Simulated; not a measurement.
# NaNiO2, a composed functional: a self-consistent calculation at fixed positions

Program: an electronic-structure code (development build), plane waves with its own PAW datasets. The cell is a known structure type with other elements put in, at an estimated volume. It was generated, and needn't be a real material.

## Input

Lengths are in Å, energies in eV and positions fractional. Keys for the starting density, mixing and convergence are left out.

```yaml
crystal:
  lattice:
    - [0.815172, -2.906866, 0.0]
    - [0.0, 1.567728, -2.580038]
    - [4.775321, 2.906866, 0.0]
  atoms:
    - { symbol: Na, position: [0.0, 0.0, 0.0] }
    - { symbol: Ni, position: [0.5, 0.5, 0.5] }
    - { symbol: O, position: [0.222, 0.778, 0.666] }
    - { symbol: O, position: [0.778, 0.222, 0.334] }
kpoints:
  mp_grid: { grid: [7, 7, 4], shift: [0.0, 0.0, 0.5] }
magnetization:
  spin_polarized: false
scf:
  occupations: { method: fermi_dirac, width: 0.0537 }
  lower_state_search: "off"
hamiltonian:
  pseudopotentials: { kind: paw }
  xc:
    exchange: { pbe: { weight: 1.0, kappa: 0.496, mu: 0.2396 } }
    correlation: pbe
basis:
  ecutwfc: 420
```

## Result

- Free energy: -8459.7694 eV per cell, -2114.9424 eV per atom (its zero depends on the PAW datasets)
- Energy extrapolated to zero smearing: -8459.7489 eV per cell
- Valence electrons: 39
- k-points at the start of the run: 56
- Spin: not polarised

Electrons near each atom are the smooth valence density's integral over a sphere (radii in Å: Na 1.40, Ni 1.38, O 0.95). The spheres may overlap, only waves up to 11 Å⁻¹ are summed, and the values aren't ionic charges.

| Atom | Electrons |
|---|---|
| Na 1 | 8.41 |
| Ni 2 | 18.46 |
| O 3 | 5.63 |
| O 4 | 5.63 |

Long-wave Fourier components of the smooth valence density, as its integral over the cell times exp(-iG·r), in electrons:

| h k l | d, Å | Re | Im |
|---|---|---|---|
| 0 0 1 | 5.312 | -13.8 | 0.00 |
| 0 0 2 | 2.656 | 14.8 | 0.00 |
| 0 1 0 | 2.580 | -4.86 | 0.00 |
| 1 0 0 | 2.580 | -4.86 | 0.00 |
| 1 -1 -1 | 2.580 | -4.86 | 0.00 |
| 0 1 1 | 2.484 | 11.1 | 0.00 |
| 1 0 -1 | 2.484 | 11.1 | 0.00 |
| 1 -1 0 | 2.484 | 11.1 | 0.00 |
| 0 1 -1 | 2.186 | 22.0 | 0.00 |
| 1 0 1 | 2.186 | 22.0 | 0.00 |
| 1 -1 -2 | 2.186 | 22.0 | 0.00 |
| 1 0 -2 | 2.021 | -0.54 | 0.00 |
| 1 -1 1 | 2.021 | -0.54 | 0.00 |
| 0 1 2 | 2.021 | -0.54 | 0.00 |

This state isn't known to be the ground state.
